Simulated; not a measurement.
# Ru3CeB2, PBE: a self-consistent calculation at fixed positions

Program: an electronic-structure code (development build), plane waves with its own PAW datasets. The cell is a known structure type with other elements put in, then strained and with its atoms displaced. It was generated, and needn't be a real material.

## Input

Lengths are in Å, energies in eV and positions fractional. Keys for the starting density, mixing and convergence are left out.

```yaml
crystal:
  lattice:
    - [2.779247, 4.775066, -0.034459]
    - [-2.637314, 4.693121, 0.047367]
    - [-0.045373, 0.004133, 3.136873]
  atoms:
    - { symbol: Ru, position: [0.492512, 0.500552, 0.431146] }
    - { symbol: Ru, position: [0.516762, 0.9814, 0.413678] }
    - { symbol: Ru, position: [0.006933, 0.486313, 0.507256] }
    - { symbol: Ce, position: [0.02128, 0.961059, 0.952367] }
    - { symbol: B, position: [0.328265, 0.339527, 0.96161] }
    - { symbol: B, position: [0.647373, 0.682211, 0.999837] }
kpoints:
  mp_grid: { grid: [4, 4, 6], shift: [0.0, 0.0, 0.5] }
magnetization:
  spin_polarized: false
scf:
  occupations: { method: fermi_dirac }
  lower_state_search: "off"
hamiltonian:
  pseudopotentials: { kind: paw }
  xc: pbe
basis:
  ecutwfc: 420
```

## Result

- Free energy: -24525.8063 eV per cell, -4087.6344 eV per atom (its zero depends on the PAW datasets)
- Energy extrapolated to zero smearing: -24525.7322 eV per cell
- Valence electrons: 66
- k-points at the start of the run: 48
- Spin: not polarised

Electrons near each atom are the smooth valence density's integral over a sphere (radii in Å: Ru 1.40, Ce 1.40, B 1.15). The spheres may overlap, only waves up to 11 Å⁻¹ are summed, and the values aren't ionic charges.

| Atom | Electrons |
|---|---|
| Ru 1 | 15.55 |
| Ru 2 | 15.64 |
| Ru 3 | 15.46 |
| Ce 4 | 9.49 |
| B 5 | 3.14 |
| B 6 | 3.26 |

Long-wave Fourier components of the smooth valence density, as its integral over the cell times exp(-iG·r), in electrons:

| h k l | d, Å | Re | Im |
|---|---|---|---|
| 1 0 0 | 4.761 | -7.34 | -1.08 |
| 1 1 0 | 4.732 | -7.17 | 0.74 |
| 0 1 0 | 4.639 | -7.33 | 2.51 |
| 0 0 1 | 3.136 | -20.1 | -7.19 |
| 2 1 0 | 2.762 | -2.81 | -1.49 |
| 1 -1 0 | 2.707 | -2.89 | 2.51 |
| 1 2 0 | 2.691 | -3.10 | 0.75 |
| 1 0 -1 | 2.649 | 7.93 | -9.89 |
| 0 1 1 | 2.631 | 11.7 | 0.43 |
| 1 1 1 | 2.618 | 9.96 | 1.75 |
| 1 1 -1 | 2.610 | 10.4 | -0.89 |
| 1 0 1 | 2.590 | 9.05 | 8.57 |
| 0 1 -1 | 2.566 | 10.2 | 1.07 |
| 2 0 0 | 2.381 | 24.0 | -2.39 |

This state isn't known to be the ground state.
